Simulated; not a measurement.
# Ge4CdAl2, a composed functional: a self-consistent calculation at fixed positions

Program: an electronic-structure code (development build), plane waves with its own PAW datasets. The cell is a known structure type with other elements put in, at an estimated volume. It was generated, and needn't be a real material.

## Input

Lengths are in Å, energies in eV and positions fractional. Keys for the starting density, mixing and convergence are left out.

```yaml
crystal:
  lattice:
    - [0.0, 5.251344, 0.0]
    - [5.251344, 0.0, 0.0]
    - [2.625672, 2.625672, -5.333464]
  atoms:
    - { symbol: Ge, position: [0.375, 0.375, 0.75] }
    - { symbol: Ge, position: [0.625, 0.125, 0.25] }
    - { symbol: Ge, position: [0.875, 0.875, 0.75] }
    - { symbol: Ge, position: [0.125, 0.625, 0.25] }
    - { symbol: Cd, position: [0.0, 0.0, 0.0] }
    - { symbol: Al, position: [0.75, 0.25, 0.5] }
    - { symbol: Al, position: [0.5, 0.5, 0.0] }
kpoints:
  mp_grid: { grid: [4, 4, 4], shift: [0.0, 0.0, 0.5] }
magnetization:
  spin_polarized: false
scf:
  occupations: { method: fermi_dirac }
  lower_state_search: "off"
hamiltonian:
  pseudopotentials: { kind: paw }
  xc: { exchange: { b88: 0.43, rpw86: 0.57 }, correlation: pbe }
basis:
  ecutwfc: 420
```

## Result

- Free energy: -26640.1254 eV per cell, -3805.7322 eV per atom (its zero depends on the PAW datasets)
- Energy extrapolated to zero smearing: -26640.0616 eV per cell
- Valence electrons: 82
- k-points at the start of the run: 12
- Spin: not polarised

Electrons near each atom are the smooth valence density's integral over a sphere (radii in Å: Ge 1.40, Cd 1.40, Al 1.40). The spheres may overlap, only waves up to 11 Å⁻¹ are summed, and the values aren't ionic charges.

| Atom | Electrons |
|---|---|
| Ge 1 | 13.31 |
| Ge 2 | 13.31 |
| Ge 3 | 13.31 |
| Ge 4 | 13.31 |
| Cd 5 | 19.39 |
| Al 6 | 2.63 |
| Al 7 | 2.63 |

Long-wave Fourier components of the smooth valence density, as its integral over the cell times exp(-iG·r), in electrons:

| h k l | d, Å | Re | Im |
|---|---|---|---|
| 0 0 1 | 5.333 | 17.3 | 0.00 |
| 0 1 0 | 4.711 | 15.1 | -1.59 |
| 0 1 1 | 4.711 | 15.1 | 1.59 |
| 1 0 0 | 4.711 | 15.1 | 1.59 |
| 1 0 1 | 4.711 | 15.1 | -1.59 |
| 1 1 1 | 3.713 | 15.2 | 0.00 |
| 1 -1 0 | 3.713 | 15.2 | 0.00 |
| 1 1 0 | 3.047 | 14.7 | 39.0 |
| 1 1 2 | 3.047 | 14.7 | -39.0 |
| 1 -1 1 | 3.047 | 14.7 | 39.0 |
| 1 -1 -1 | 3.047 | 14.7 | -39.0 |
| 0 1 2 | 2.944 | 12.7 | -0.55 |
| 0 1 -1 | 2.944 | 12.7 | 0.55 |
| 1 0 2 | 2.944 | 12.7 | 0.55 |

This state isn't known to be the ground state.
